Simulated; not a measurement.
# O12Co4Sr8Cl4, r2SCAN: a self-consistent calculation at fixed positions

Program: an electronic-structure code (development build), plane waves with its own PAW datasets. The cell is a slab in vacuum. It was generated, and needn't be a real material.

## Input

Lengths are in Å, energies in eV and positions fractional. Keys for the starting density, mixing and convergence are left out.

```yaml
crystal:
  lattice:
    - [14.329851, 0.0, 0.0]
    - [0.103034, 3.895093, 0.0]
    - [0.0, 0.0, 23.09969684]
  atoms:
    - { symbol: O, position: [0.085598, 0.248468, 0.37009167] }
    - { symbol: O, position: [0.083575, 0.252467, 0.54209235] }
    - { symbol: O, position: [0.943938, 0.745853, 0.46163031] }
    - { symbol: O, position: [0.935547, 0.788008, 0.62604654] }
    - { symbol: Co, position: [0.212572, 0.251905, 0.37186245] }
    - { symbol: Co, position: [0.207049, 0.274475, 0.53650671] }
    - { symbol: Co, position: [0.783336, 0.785862, 0.4555178] }
    - { symbol: Co, position: [0.799107, 0.773633, 0.63063936] }
    - { symbol: Sr, position: [0.362287, 0.731281, 0.45657895] }
    - { symbol: Sr, position: [0.354915, 0.803699, 0.6320298] }
    - { symbol: Sr, position: [0.664478, 0.266377, 0.36920093] }
    - { symbol: Sr, position: [0.660139, 0.290328, 0.54790191] }
    - { symbol: Sr, position: [0.102583, 0.820335, 0.45846333] }
    - { symbol: Sr, position: [0.113151, 0.811192, 0.6276856] }
    - { symbol: Sr, position: [0.902007, 0.288624, 0.36950964] }
    - { symbol: Sr, position: [0.911477, 0.256882, 0.54096781] }
    - { symbol: Cl, position: [0.424221, 0.255296, 0.3679702] }
    - { symbol: Cl, position: [0.435247, 0.298287, 0.5403545] }
    - { symbol: Cl, position: [0.585648, 0.736622, 0.46209133] }
    - { symbol: Cl, position: [0.595679, 0.764043, 0.6306904] }
    - { symbol: O, position: [0.230495, 0.272449, 0.45907582] }
    - { symbol: O, position: [0.245326, 0.322465, 0.62704595] }
    - { symbol: O, position: [0.23617, 0.724991, 0.3728281] }
    - { symbol: O, position: [0.240471, 0.781499, 0.53906285] }
    - { symbol: O, position: [0.771975, 0.751216, 0.37370731] }
    - { symbol: O, position: [0.77837, 0.769738, 0.54551042] }
    - { symbol: O, position: [0.772963, 0.212811, 0.45525108] }
    - { symbol: O, position: [0.783858, 0.270932, 0.62632479] }
kpoints:
  mp_grid: { grid: [2, 5, 1], shift: [0.0, 0.0, 0.0] }
magnetization:
  spin_polarized: false
scf:
  occupations: { method: fermi_dirac }
  lower_state_search: "off"
hamiltonian:
  pseudopotentials: { kind: paw }
  xc: r2scan
efield:
  axis: 3
  dipole_correction: true
basis:
  ecutwfc: 500
```

## Result

- Free energy: -60146.9332 eV per cell, -2148.1048 eV per atom (its zero depends on the PAW datasets)
- Energy extrapolated to zero smearing: -60146.7425 eV per cell
- Valence electrons: 248
- k-points at the start of the run: 6
- Spin: not polarised

Electrons near each atom are the smooth valence density's integral over a sphere (radii in Å: O 0.95, Co 1.39, Sr 1.40, Cl 1.28). The spheres may overlap, only waves up to 11 Å⁻¹ are summed, and the values aren't ionic charges.

| Atom | Electrons |
|---|---|
| O 1 | 5.58 |
| O 2 | 5.70 |
| O 3 | 5.56 |
| O 4 | 5.54 |
| Co 5 | 16.88 |
| Co 6 | 17.46 |
| Co 7 | 17.39 |
| Co 8 | 16.65 |
| Sr 9 | 8.04 |
| Sr 10 | 8.01 |
| Sr 11 | 8.05 |
| Sr 12 | 8.08 |
| Sr 13 | 8.13 |
| Sr 14 | 8.01 |
| Sr 15 | 7.98 |
| Sr 16 | 8.04 |
| Cl 17 | 6.22 |
| Cl 18 | 6.28 |
| Cl 19 | 6.28 |
| Cl 20 | 6.24 |
| O 21 | 5.69 |
| O 22 | 5.61 |
| O 23 | 5.59 |
| O 24 | 5.66 |
| O 25 | 5.68 |
| O 26 | 5.65 |
| O 27 | 5.80 |
| O 28 | 5.61 |

Long-wave Fourier components of the smooth valence density, as its integral over the cell times exp(-iG·r), in electrons:

| h k l | d, Å | Re | Im |
|---|---|---|---|
| 0 0 1 | 23.100 | -203 | -0.41 |
| 1 0 0 | 14.325 | 29.0 | -0.44 |
| 1 0 1 | 12.174 | -33.4 | 1.15 |
| 1 0 -1 | 12.174 | -15.0 | 0.27 |
| 0 0 2 | 11.550 | 97.4 | 0.68 |
| 1 0 2 | 8.991 | 22.6 | -2.26 |
| 1 0 -2 | 8.991 | 2.21 | -0.57 |
| 0 0 3 | 7.700 | 6.08 | -0.81 |
| 2 0 0 | 7.162 | -73.6 | 1.13 |
| 2 0 1 | 6.841 | 52.6 | 1.57 |
| 2 0 -1 | 6.841 | 67.8 | -1.53 |
| 1 0 3 | 6.782 | 0.08 | 3.44 |
| 1 0 -3 | 6.782 | 0.00 | 1.28 |
| 2 0 2 | 6.087 | -19.3 | -5.38 |

This state isn't known to be the ground state.
